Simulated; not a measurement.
# HRh3, a composed functional: a self-consistent calculation at fixed positions

Program: an electronic-structure code (development build), plane waves with its own PAW datasets. The cell is a known structure type with other elements put in, then strained and with its atoms displaced. It was generated, and needn't be a real material.

## Input

Lengths are in Å, energies in eV and positions fractional. Keys for the starting density, mixing and convergence are left out.

```yaml
crystal:
  lattice:
    - [3.342085, 0.009845, -0.050667]
    - [0.009845, 3.408948, 0.057302]
    - [-0.050667, 0.057302, 3.345779]
  atoms:
    - { symbol: H, position: [0.100622, 0.020372, 0.032468] }
    - { symbol: Rh, position: [0.996244, 0.47012, 0.532486] }
    - { symbol: Rh, position: [0.41207, 0.018901, 0.487009] }
    - { symbol: Rh, position: [0.46934, 0.489323, 0.981739] }
kpoints:
  mp_grid: { grid: [5, 5, 5], shift: [0.0, 0.0, 0.0] }
magnetization:
  spin_polarized: false
scf:
  occupations: { method: fermi_dirac }
  lower_state_search: "off"
hamiltonian:
  pseudopotentials: { kind: paw }
  xc: { exchange: b88, correlation: vwn5 }
basis:
  ecutwfc: 420
```

## Result

- Free energy: -19420.0316 eV per cell, -4855.0079 eV per atom (its zero depends on the PAW datasets)
- Energy extrapolated to zero smearing: -19419.9791 eV per cell
- Valence electrons: 52
- k-points at the start of the run: 63
- Spin: not polarised

Electrons near each atom are the smooth valence density's integral over a sphere (radii in Å: H 0.66, Rh 1.40). The spheres may overlap, only waves up to 11 Å⁻¹ are summed, and the values aren't ionic charges.

| Atom | Electrons |
|---|---|
| H 1 | 0.64 |
| Rh 2 | 17.77 |
| Rh 3 | 17.68 |
| Rh 4 | 17.56 |

Long-wave Fourier components of the smooth valence density, as its integral over the cell times exp(-iG·r), in electrons:

| h k l | d, Å | Re | Im |
|---|---|---|---|
| 0 1 0 | 3.407 | -11.0 | -4.49 |
| 0 0 1 | 3.343 | -10.7 | 2.60 |
| 1 0 0 | 3.341 | -9.14 | -8.49 |
| 0 1 1 | 2.428 | -8.10 | -1.59 |
| 1 0 -1 | 2.400 | -8.88 | 1.11 |
| 1 1 0 | 2.393 | -7.53 | -3.54 |
| 1 -1 0 | 2.378 | -6.19 | -3.11 |
| 0 1 -1 | 2.347 | -8.35 | 5.38 |
| 1 0 1 | 2.328 | -9.10 | 3.55 |
| 1 -1 -1 | 1.981 | 19.1 | 3.90 |
| 1 1 1 | 1.948 | 18.2 | 5.28 |
| 1 1 -1 | 1.944 | 18.6 | 5.56 |
| 1 -1 1 | 1.897 | 16.5 | 3.21 |
| 0 2 0 | 1.704 | 14.9 | 1.24 |

This state isn't known to be the ground state.
